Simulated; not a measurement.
# LuAu, PBE: a self-consistent calculation at fixed positions

Program: an electronic-structure code (development build), plane waves with its own PAW datasets. The cell is a known structure type with other elements put in, then strained and with its atoms displaced. It was generated, and needn't be a real material.

## Input

Lengths are in Å, energies in eV and positions fractional. Keys for the starting density, mixing and convergence are left out.

```yaml
crystal:
  lattice:
    - [3.564217, 0.004661, -0.01595]
    - [0.004661, 3.58157, 0.010935]
    - [-0.01595, 0.010935, 3.598069]
  atoms:
    - { symbol: Lu, position: [0.999102, 0.043109, 0.989135] }
    - { symbol: Au, position: [0.445796, 0.503209, 0.425297] }
kpoints:
  mp_grid: { grid: [5, 5, 5], shift: [0.5, 0.5, 0.5] }
magnetization:
  spin_polarized: false
scf:
  occupations: { method: fermi_dirac }
  lower_state_search: "off"
hamiltonian:
  pseudopotentials: { kind: paw }
  xc: pbe
basis:
  ecutwfc: 420
```

## Result

- Free energy: -27883.3048 eV per cell, -13941.6524 eV per atom (its zero depends on the PAW datasets)
- Energy extrapolated to zero smearing: -27883.2823 eV per cell
- Valence electrons: 44
- k-points at the start of the run: 63
- Spin: not polarised

Electrons near each atom are the smooth valence density's integral over a sphere (radii in Å: Lu 1.40, Au 1.40). The spheres may overlap, only waves up to 11 Å⁻¹ are summed, and the values aren't ionic charges.

| Atom | Electrons |
|---|---|
| Lu 1 | 22.82 |
| Au 2 | 17.90 |

Long-wave Fourier components of the smooth valence density, as its integral over the cell times exp(-iG·r), in electrons:

| h k l | d, Å | Re | Im |
|---|---|---|---|
| 0 0 1 | 3.598 | 6.77 | -4.85 |
| 0 1 0 | 3.582 | 4.66 | -4.78 |
| 1 0 0 | 3.564 | 6.12 | -4.41 |
| 0 1 1 | 2.546 | 24.0 | 1.20 |
| 1 0 -1 | 2.543 | 25.1 | -2.23 |
| 0 1 -1 | 2.531 | 23.1 | -9.72 |
| 1 1 0 | 2.530 | 24.1 | -0.92 |
| 1 -1 0 | 2.523 | 23.9 | 7.63 |
| 1 0 1 | 2.521 | 21.9 | 8.20 |
| 1 -1 -1 | 2.076 | 5.46 | 3.51 |
| 1 1 -1 | 2.071 | 5.06 | -3.18 |
| 1 1 1 | 2.067 | 7.64 | -7.75 |
| 1 -1 1 | 2.055 | 7.29 | -0.98 |
| 0 0 2 | 1.799 | 14.4 | 6.18 |

This state isn't known to be the ground state.
